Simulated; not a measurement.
# BaB2O5Cu, PBE: a self-consistent calculation at fixed positions

Program: an electronic-structure code (development build), plane waves with its own PAW datasets. The cell is strained, with displaced atoms. It was generated, and needn't be a real material.

## Input

Lengths are in Å, energies in eV and positions fractional. Keys for the starting density, mixing and convergence are left out.

```yaml
crystal:
  lattice:
    - [3.198471, 4.495404, 0.064688]
    - [3.2673, -4.544106, 0.064694]
    - [0.3447, -0.003187, -3.836611]
  atoms:
    - { symbol: Ba, position: [0.998384, 0.013279, 0.977848] }
    - { symbol: B, position: [0.481744, 0.859657, 0.609057] }
    - { symbol: B, position: [0.145047, 0.517216, 0.391597] }
    - { symbol: O, position: [0.233733, 0.749989, 0.497357] }
    - { symbol: O, position: [0.541243, 0.066658, 0.756797] }
    - { symbol: O, position: [0.916891, 0.461123, 0.251525] }
    - { symbol: O, position: [0.669305, 0.755082, 0.529086] }
    - { symbol: O, position: [0.22899, 0.33218, 0.469207] }
    - { symbol: Cu, position: [0.585639, 0.400475, 0.519394], spin: 1.0 }
kpoints:
  mp_grid: { grid: [4, 4, 5], shift: [0.5, 0.0, 0.0] }
magnetization:
  spin_polarized: true
scf:
  occupations: { method: cold, width: 0.0597 }
hamiltonian:
  pseudopotentials: { kind: paw }
  xc: pbe
basis:
  ecutwfc: 420
```

## Result

- Free energy: -15730.1907 eV per cell, -1747.7990 eV per atom (its zero depends on the PAW datasets)
- Energy extrapolated to zero smearing: -15730.1907 eV per cell
- Valence electrons: 65
- k-points at the start of the run: 40
- Spin: collinear
- Total spin moment of the cell: about 1.0 μB

Electrons near each atom are the smooth valence density's integral over a sphere (radii in Å: Ba 1.40, B 1.15, O 0.95, Cu 1.40). The spheres may overlap, only waves up to 11 Å⁻¹ are summed, and the values aren't ionic charges. The spin moments are the program's own, from other spheres that don't overlap.

| Atom | Electrons | Spin moment, μB |
|---|---|---|
| Ba 1 | 7.38 | 0.00 |
| B 2 | 5.84 | 0.00 |
| B 3 | 6.19 | 0.00 |
| O 4 | 6.10 | 0.00 |
| O 5 | 5.97 | 0.04 |
| O 6 | 5.88 | 0.07 |
| O 7 | 5.88 | 0.08 |
| O 8 | 5.97 | 0.07 |
| Cu 9 | 19.06 | 0.59 |

Long-wave Fourier components of the smooth valence density, as the integral over the cell of the density times exp(-iG·r), in electrons:

| h k l | d, Å | Re | Im |
|---|---|---|---|
| 0 1 0 | 5.289 | -10.8 | -6.09 |
| 1 0 0 | 5.214 | -10.7 | 5.05 |
| 1 -1 0 | 4.519 | 2.84 | -8.88 |
| 0 0 1 | 3.843 | -28.3 | 2.46 |
| 1 1 0 | 3.225 | 6.25 | 0.79 |
| 0 1 1 | 3.197 | 18.2 | 11.8 |
| 1 0 1 | 3.179 | 15.7 | -12.8 |
| 0 1 -1 | 3.027 | 18.0 | -7.36 |
| 1 0 -1 | 3.014 | 19.0 | 9.83 |
| 1 -1 -1 | 2.928 | -5.28 | 6.43 |
| 1 -1 1 | 2.927 | -2.99 | 8.62 |
| 1 -2 0 | 2.746 | 5.27 | 14.5 |
| 2 -1 0 | 2.714 | 5.19 | 14.1 |
| 0 2 0 | 2.644 | 3.68 | 15.9 |

This state isn't known to be the ground state.
